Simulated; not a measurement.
# Nb2MnBa3O9, r2SCAN: a self-consistent calculation at fixed positions

Program: an electronic-structure code (development build), plane waves with its own PAW datasets. The cell is a slab in vacuum. It was generated, and needn't be a real material.

## Input

Lengths are in Å, energies in eV and positions fractional. Keys for the starting density, mixing and convergence are left out.

```yaml
crystal:
  lattice:
    - [9.244844, 0.0, 0.0]
    - [4.305654, -8.247725, 0.0]
    - [0.0, 0.0, 19.32944373]
  atoms:
    - { symbol: Nb, position: [0.593123, 0.916277, 0.51318566] }
    - { symbol: Nb, position: [0.7702, 0.440054, 0.4626136] }
    - { symbol: Mn, position: [0.395259, 0.386109, 0.55791453] }
    - { symbol: Ba, position: [0.176876, 0.18085, 0.48556762] }
    - { symbol: Ba, position: [0.367625, 0.697271, 0.43974364] }
    - { symbol: Ba, position: [0.994536, 0.648252, 0.53598099] }
    - { symbol: O, position: [0.678422, 0.678377, 0.48935885] }
    - { symbol: O, position: [0.404533, 0.883907, 0.56025636] }
    - { symbol: O, position: [0.902524, 0.384377, 0.55749581] }
    - { symbol: O, position: [0.501366, 0.137699, 0.53344512] }
    - { symbol: O, position: [0.769565, 0.93526, 0.46575359] }
    - { symbol: O, position: [0.270685, 0.43896, 0.46056323] }
    - { symbol: O, position: [0.600985, 0.420313, 0.51098602] }
    - { symbol: O, position: [0.867091, 0.208522, 0.44326778] }
    - { symbol: O, position: [0.101994, 0.910733, 0.51583622] }
kpoints:
  mp_grid: { grid: [3, 3, 1], shift: [0.5, 0.5, 0.0] }
magnetization:
  spin_polarized: false
scf:
  occupations: { method: fermi_dirac }
  lower_state_search: "off"
hamiltonian:
  pseudopotentials: { kind: paw }
  xc: r2scan
efield:
  axis: 3
  dipole_correction: true
basis:
  ecutwfc: 500
```

## Result

- Free energy: -36036.0427 eV per cell, -2402.4028 eV per atom (its zero depends on the PAW datasets)
- Energy extrapolated to zero smearing: -36035.8229 eV per cell
- Valence electrons: 125
- k-points at the start of the run: 5
- Spin: not polarised

Electrons near each atom are the smooth valence density's integral over a sphere (radii in Å: Nb 1.40, Mn 1.40, Ba 1.40, O 0.95). The spheres may overlap, only waves up to 11 Å⁻¹ are summed, and the values aren't ionic charges.

| Atom | Electrons |
|---|---|
| Nb 1 | 11.70 |
| Nb 2 | 11.65 |
| Mn 3 | 13.94 |
| Ba 4 | 7.33 |
| Ba 5 | 7.32 |
| Ba 6 | 7.32 |
| O 7 | 5.73 |
| O 8 | 5.50 |
| O 9 | 5.50 |
| O 10 | 5.67 |
| O 11 | 5.55 |
| O 12 | 5.49 |
| O 13 | 5.61 |
| O 14 | 5.53 |
| O 15 | 5.35 |

Long-wave Fourier components of the smooth valence density, as its integral over the cell times exp(-iG·r), in electrons:

| h k l | d, Å | Re | Im |
|---|---|---|---|
| 0 0 1 | 19.329 | -119 | 2.60 |
| 0 0 2 | 9.665 | 103 | -4.88 |
| 0 1 0 | 8.248 | -12.4 | -5.40 |
| 1 0 0 | 8.195 | -17.3 | 5.94 |
| 1 1 0 | 7.931 | -4.59 | -4.04 |
| 0 1 1 | 7.586 | 12.7 | 4.89 |
| 0 1 -1 | 7.586 | 9.83 | 5.03 |
| 1 0 1 | 7.545 | 20.6 | -10.4 |
| 1 0 -1 | 7.545 | 12.3 | -2.39 |
| 1 1 1 | 7.338 | -0.18 | -1.70 |
| 1 1 -1 | 7.338 | 10.2 | 9.31 |
| 0 0 3 | 6.443 | -80.1 | 6.51 |
| 0 1 2 | 6.274 | -10.5 | -3.67 |
| 0 1 -2 | 6.274 | -5.59 | -3.63 |

This state isn't known to be the ground state.
